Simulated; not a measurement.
# Hg2Sn2Cu4S8Se, PBEsol +U: a self-consistent calculation at fixed positions

Program: an electronic-structure code (development build), plane waves with its own PAW datasets. The cell is a crystal's, with a point defect. It was generated, and needn't be a real material.

## Input

Lengths are in Å, energies in eV and positions fractional. Keys for the starting density, mixing and convergence are left out.

```yaml
crystal:
  lattice:
    - [-2.855182, 2.894278, 5.581947]
    - [5.67726, 0.011548, -0.022942]
    - [2.878277, 8.593902, -5.524388]
  atoms:
    - { symbol: Hg, position: [0.988744, 0.976774, 0.000366] }
    - { symbol: Hg, position: [0.491308, 0.968036, 0.48613] }
    - { symbol: Sn, position: [0.260274, 0.513773, 0.252501] }
    - { symbol: Sn, position: [0.755645, 0.504771, 0.73738] }
    - { symbol: Cu, position: [0.382901, 0.768844, 0.874759], spin: 1.0 }
    - { symbol: Cu, position: [0.874888, 0.741335, 0.36592], spin: 1.0 }
    - { symbol: Cu, position: [0.134379, 0.26311, 0.639168], spin: 1.0 }
    - { symbol: Cu, position: [0.645058, 0.282902, 0.122266], spin: 1.0 }
    - { symbol: S, position: [0.178097, 0.623011, 0.429818] }
    - { symbol: S, position: [0.642885, 0.573585, 0.934869] }
    - { symbol: S, position: [0.348131, 0.894858, 0.069864] }
    - { symbol: S, position: [0.817847, 0.874218, 0.55499] }
    - { symbol: S, position: [0.428016, 0.11683, 0.685078] }
    - { symbol: S, position: [0.88488, 0.104979, 0.197224] }
    - { symbol: S, position: [0.064598, 0.419507, 0.791645] }
    - { symbol: S, position: [0.579097, 0.402781, 0.298718] }
    - { symbol: Se, position: [0.675423, 0.797706, 0.137427] }
kpoints:
  mp_grid: { grid: [3, 4, 2], shift: [0.0, 0.5, 0.5] }
magnetization:
  spin_polarized: true
scf:
  occupations: { method: gaussian, width: 0.2263 }
hamiltonian:
  pseudopotentials: { kind: paw }
  xc: pbesol
  hubbard:
    sites: [{ species: Cu, l: d, u_eff: 5.19 }]
    projectors: all-electron-ortho-atomic
basis:
  ecutwfc: 420
```

## Result

- Free energy: -78090.4560 eV per cell, -4593.5562 eV per atom (its zero depends on the PAW datasets)
- Energy extrapolated to zero smearing: -78090.3835 eV per cell
- Valence electrons: 208
- k-points at the start of the run: 12
- Spin: collinear, with every site's spin moment under 0.01 μB

Electrons near each atom are the smooth valence density's integral over a sphere (radii in Å: Hg 1.40, Sn 1.40, Cu 1.40, S 1.32, Se 1.40). The spheres may overlap, only waves up to 11 Å⁻¹ are summed, and the values aren't ionic charges.

| Atom | Electrons |
|---|---|
| Hg 1 | 18.63 |
| Hg 2 | 18.70 |
| Sn 3 | 12.41 |
| Sn 4 | 12.37 |
| Cu 5 | 18.49 |
| Cu 6 | 18.70 |
| Cu 7 | 18.45 |
| Cu 8 | 18.92 |
| S 9 | 5.47 |
| S 10 | 5.39 |
| S 11 | 5.40 |
| S 12 | 5.36 |
| S 13 | 5.29 |
| S 14 | 5.91 |
| S 15 | 5.39 |
| S 16 | 5.49 |
| Se 17 | 15.80 |

Long-wave Fourier components of the smooth valence density, as its integral over the cell times exp(-iG·r), in electrons:

| h k l | d, Å | Re | Im |
|---|---|---|---|
| 0 0 1 | 10.163 | 10.2 | -13.4 |
| 1 0 0 | 6.254 | -8.78 | 15.8 |
| 1 0 -1 | 5.556 | -31.9 | 5.70 |
| 1 0 1 | 5.123 | 19.6 | 17.2 |
| 0 0 2 | 5.082 | 2.52 | -12.7 |
| 1 -1 -1 | 5.072 | 11.9 | 8.71 |
| 0 1 0 | 5.039 | 9.53 | 20.8 |
| 1 -1 0 | 4.966 | 7.05 | 8.10 |
| 0 1 1 | 4.966 | 17.0 | 3.86 |
| 1 -1 -2 | 4.205 | -10.0 | 11.1 |
| 0 1 -1 | 4.168 | -9.12 | 7.65 |
| 1 0 -2 | 4.131 | -17.0 | -2.84 |
| 0 1 2 | 4.046 | -3.61 | 5.84 |
| 1 -1 1 | 4.029 | -1.95 | -4.87 |

This state isn't known to be the ground state.
